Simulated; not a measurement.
# IrV, a composed functional: a self-consistent calculation at fixed positions

Program: an electronic-structure code (development build), plane waves with its own PAW datasets. The cell is a known structure type with other elements put in, at an estimated volume. It was generated, and needn't be a real material.

## Input

Lengths are in Å, energies in eV and positions fractional. Keys for the starting density, mixing and convergence are left out.

```yaml
crystal:
  lattice:
    - [2.909901, 0.0, 0.0]
    - [0.0, 2.909901, 0.0]
    - [0.0, 0.0, 2.909901]
  atoms:
    - { symbol: Ir, position: [0.0, 0.0, 0.0] }
    - { symbol: V, position: [0.5, 0.5, 0.5] }
kpoints:
  mp_grid: { grid: [6, 6, 6], shift: [0.5, 0.5, 0.5] }
magnetization:
  spin_polarized: false
scf:
  occupations: { method: fermi_dirac }
  lower_state_search: "off"
hamiltonian:
  pseudopotentials: { kind: paw }
  xc: { exchange: rpw86, correlation: lyp }
basis:
  ecutwfc: 420
```

## Result

- Free energy: -14932.5852 eV per cell, -7466.2926 eV per atom (its zero depends on the PAW datasets)
- Energy extrapolated to zero smearing: -14932.5081 eV per cell
- Valence electrons: 30
- k-points at the start of the run: 10
- Spin: not polarised

Electrons near each atom are the smooth valence density's integral over a sphere (radii in Å: Ir 1.40, V 1.40). The spheres may overlap, only waves up to 11 Å⁻¹ are summed, and the values aren't ionic charges.

| Atom | Electrons |
|---|---|
| Ir 1 | 16.51 |
| V 2 | 13.11 |

Long-wave Fourier components of the smooth valence density, as the integral over the cell of the density times exp(-iG·r), in electrons:

| h k l | d, Å | Re | Im |
|---|---|---|---|
| 0 0 1 | 2.910 | 1.42 | 0.00 |
| 0 1 0 | 2.910 | 1.42 | 0.00 |
| 1 0 0 | 2.910 | 1.42 | 0.00 |
| 0 1 1 | 2.058 | 11.9 | 0.00 |
| 0 1 -1 | 2.058 | 11.9 | 0.00 |
| 1 0 1 | 2.058 | 11.9 | 0.00 |
| 1 0 -1 | 2.058 | 11.9 | 0.00 |
| 1 1 0 | 2.058 | 11.9 | 0.00 |
| 1 -1 0 | 2.058 | 11.9 | 0.00 |
| 1 1 1 | 1.680 | -0.64 | 0.00 |
| 1 1 -1 | 1.680 | -0.64 | 0.00 |
| 1 -1 1 | 1.680 | -0.64 | 0.00 |
| 1 -1 -1 | 1.680 | -0.64 | 0.00 |
| 0 0 2 | 1.455 | 6.10 | 0.00 |

This state isn't known to be the ground state.
